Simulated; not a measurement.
# In4P4Pt2Si2Nd, a composed functional: a self-consistent calculation at fixed positions

Program: an electronic-structure code (development build), plane waves with its own PAW datasets. The cell is a stack of two films. It was generated, and needn't be a real material.

## Input

Lengths are in Å, energies in eV and positions fractional. Keys for the starting density, mixing and convergence are left out.

```yaml
crystal:
  lattice:
    - [4.885333, -0.002719, 0.002347]
    - [1.800047, -3.755172, -0.001369]
    - [0.007744, 0.009674, 16.241626]
  atoms:
    - { symbol: In, position: [0.714774, 0.854688, 0.061954] }
    - { symbol: In, position: [0.017412, 0.23577, 0.230015] }
    - { symbol: In, position: [0.361045, 0.562299, 0.392739] }
    - { symbol: In, position: [0.693509, 0.885949, 0.560451] }
    - { symbol: P, position: [0.01417, 0.232869, 0.101732] }
    - { symbol: P, position: [0.380534, 0.541148, 0.270374] }
    - { symbol: P, position: [0.715007, 0.889234, 0.439294] }
    - { symbol: P, position: [0.026026, 0.215876, 0.597451] }
    - { symbol: Pt, position: [0.3035, 0.985624, 0.932743] }
    - { symbol: Pt, position: [0.167371, 0.554426, 0.789054] }
    - { symbol: Si, position: [0.981872, 0.154297, 0.827038] }
    - { symbol: Si, position: [0.537045, 0.338125, 0.894284] }
    - { symbol: Nd, position: [0.587557, 0.81327, 0.716003] }
kpoints:
  mp_grid: { grid: [4, 5, 2], shift: [0.5, 0.0, 0.5] }
magnetization:
  spin_polarized: false
scf:
  occupations: { method: methfessel_paxton, width: 0.0129 }
  lower_state_search: "off"
hamiltonian:
  pseudopotentials: { kind: paw }
  xc: { exchange: { slater: 0.49, rpw86: 0.51 }, correlation: lda }
basis:
  ecutwfc: 420
```

## Result

- Free energy: -58865.5896 eV per cell, -4528.1223 eV per atom (its zero depends on the PAW datasets)
- Energy extrapolated to zero smearing: -58865.5895 eV per cell
- Valence electrons: 130
- k-points at the start of the run: 20
- Spin: not polarised

Electrons near each atom are the smooth valence density's integral over a sphere (radii in Å: In 1.40, P 1.39, Pt 1.40, Si 1.40, Nd 1.40). The spheres may overlap, only waves up to 11 Å⁻¹ are summed, and the values aren't ionic charges.

| Atom | Electrons |
|---|---|
| In 1 | 11.48 |
| In 2 | 11.78 |
| In 3 | 11.89 |
| In 4 | 12.18 |
| P 5 | 4.89 |
| P 6 | 5.01 |
| P 7 | 5.06 |
| P 8 | 4.35 |
| Pt 9 | 17.21 |
| Pt 10 | 17.37 |
| Si 11 | 4.21 |
| Si 12 | 3.77 |
| Nd 13 | 11.69 |

Long-wave Fourier components of the smooth valence density, as its integral over the cell times exp(-iG·r), in electrons:

| h k l | d, Å | Re | Im |
|---|---|---|---|
| 0 0 1 | 16.242 | 8.76 | 16.1 |
| 0 0 2 | 8.121 | -6.11 | 9.26 |
| 0 0 3 | 5.414 | -3.09 | -2.79 |
| 1 0 0 | 4.404 | -4.44 | -9.54 |
| 1 0 1 | 4.252 | 12.1 | -17.7 |
| 1 0 -1 | 4.249 | 1.03 | -6.07 |
| 0 0 4 | 4.060 | 7.58 | -4.19 |
| 1 0 2 | 3.874 | 18.4 | 5.42 |
| 1 0 -2 | 3.869 | -46.6 | 21.4 |
| 1 1 0 | 3.775 | -17.7 | -4.05 |
| 0 1 0 | 3.754 | 9.07 | 14.8 |
| 1 1 -1 | 3.677 | 1.40 | 1.04 |
| 1 1 1 | 3.677 | -11.7 | -27.6 |
| 0 1 -1 | 3.659 | 25.8 | -9.23 |

This state isn't known to be the ground state.
